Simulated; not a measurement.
# Ta4O10, r2SCAN: a self-consistent calculation at fixed positions

Program: an electronic-structure code (development build), plane waves with its own PAW datasets. The cell is strained, with displaced atoms. It was generated, and needn't be a real material.

## Input

Lengths are in Å, energies in eV and positions fractional. Keys for the starting density, mixing and convergence are left out.

```yaml
crystal:
  lattice:
    - [6.11414578, 2.27253272, -0.0829049]
    - [6.18031318, -2.44682655, -0.25268997]
    - [1.45028149, -0.20596402, -5.46226229]
  atoms:
    - { symbol: Ta, position: [0.38734933, 0.87309705, 0.74008778] }
    - { symbol: Ta, position: [0.12025186, 0.60093479, 0.76993859] }
    - { symbol: Ta, position: [0.59760738, 0.11960892, 0.24653421] }
    - { symbol: Ta, position: [0.8754214, 0.40943752, 0.24883734] }
    - { symbol: O, position: [0.08690676, 0.90710532, 0.75407396] }
    - { symbol: O, position: [0.8843637, 0.10311927, 0.26485821] }
    - { symbol: O, position: [0.43985737, 0.35556787, 0.01978608] }
    - { symbol: O, position: [0.65446435, 0.56425185, 0.47491083] }
    - { symbol: O, position: [0.53149746, 0.67515803, 0.97351265] }
    - { symbol: O, position: [0.328601, 0.43294377, 0.50715536] }
    - { symbol: O, position: [0.71767541, 0.85547002, 0.66047844] }
    - { symbol: O, position: [0.14648181, 0.26739717, 0.84827301] }
    - { symbol: O, position: [0.2713017, 0.13781306, 0.34791229] }
    - { symbol: O, position: [0.88254639, 0.70528382, 0.16483356] }
kpoints:
  mp_grid: { grid: [4, 4, 4], shift: [0.0, 0.0, 0.5] }
magnetization:
  spin_polarized: false
scf:
  occupations: { method: cold, width: 0.0266 }
  lower_state_search: "off"
hamiltonian:
  pseudopotentials: { kind: paw }
  xc: r2scan
basis:
  ecutwfc: 500
```

## Result

- Free energy: -45468.5684 eV per cell, -3247.7549 eV per atom (its zero depends on the PAW datasets)
- Energy extrapolated to zero smearing: -45468.5684 eV per cell
- Valence electrons: 112
- k-points at the start of the run: 32
- Spin: not polarised

Electrons near each atom are the smooth valence density's integral over a sphere (radii in Å: Ta 1.40, O 0.95). The spheres may overlap, only waves up to 11 Å⁻¹ are summed, and the values aren't ionic charges.

| Atom | Electrons |
|---|---|
| Ta 1 | 13.84 |
| Ta 2 | 12.44 |
| Ta 3 | 13.49 |
| Ta 4 | 13.16 |
| O 5 | 6.01 |
| O 6 | 5.91 |
| O 7 | 6.39 |
| O 8 | 6.17 |
| O 9 | 6.44 |
| O 10 | 5.88 |
| O 11 | 5.88 |
| O 12 | 5.82 |
| O 13 | 5.96 |
| O 14 | 5.89 |

Long-wave Fourier components of the smooth valence density, as its integral over the cell times exp(-iG·r), in electrons:

| h k l | d, Å | Re | Im |
|---|---|---|---|
| 1 1 0 | 5.898 | -10.6 | 0.14 |
| 0 0 1 | 5.411 | 0.23 | -0.54 |
| 1 1 1 | 4.702 | 2.27 | 3.09 |
| 0 1 0 | 4.386 | -3.84 | 0.86 |
| 1 0 0 | 4.361 | -2.85 | -1.70 |
| 0 1 1 | 3.731 | -26.9 | 2.23 |
| 1 1 -1 | 3.523 | -0.08 | 0.47 |
| 1 0 1 | 3.464 | 24.6 | -1.31 |
| 1 0 -1 | 3.331 | -21.9 | -1.54 |
| 0 1 -1 | 3.156 | 20.0 | -0.84 |
| 1 2 0 | 3.031 | 7.13 | -0.18 |
| 2 1 0 | 3.006 | 2.87 | 1.61 |
| 1 2 1 | 3.001 | 18.2 | -0.21 |
| 2 2 1 | 2.964 | 1.93 | 1.02 |

This state isn't known to be the ground state.
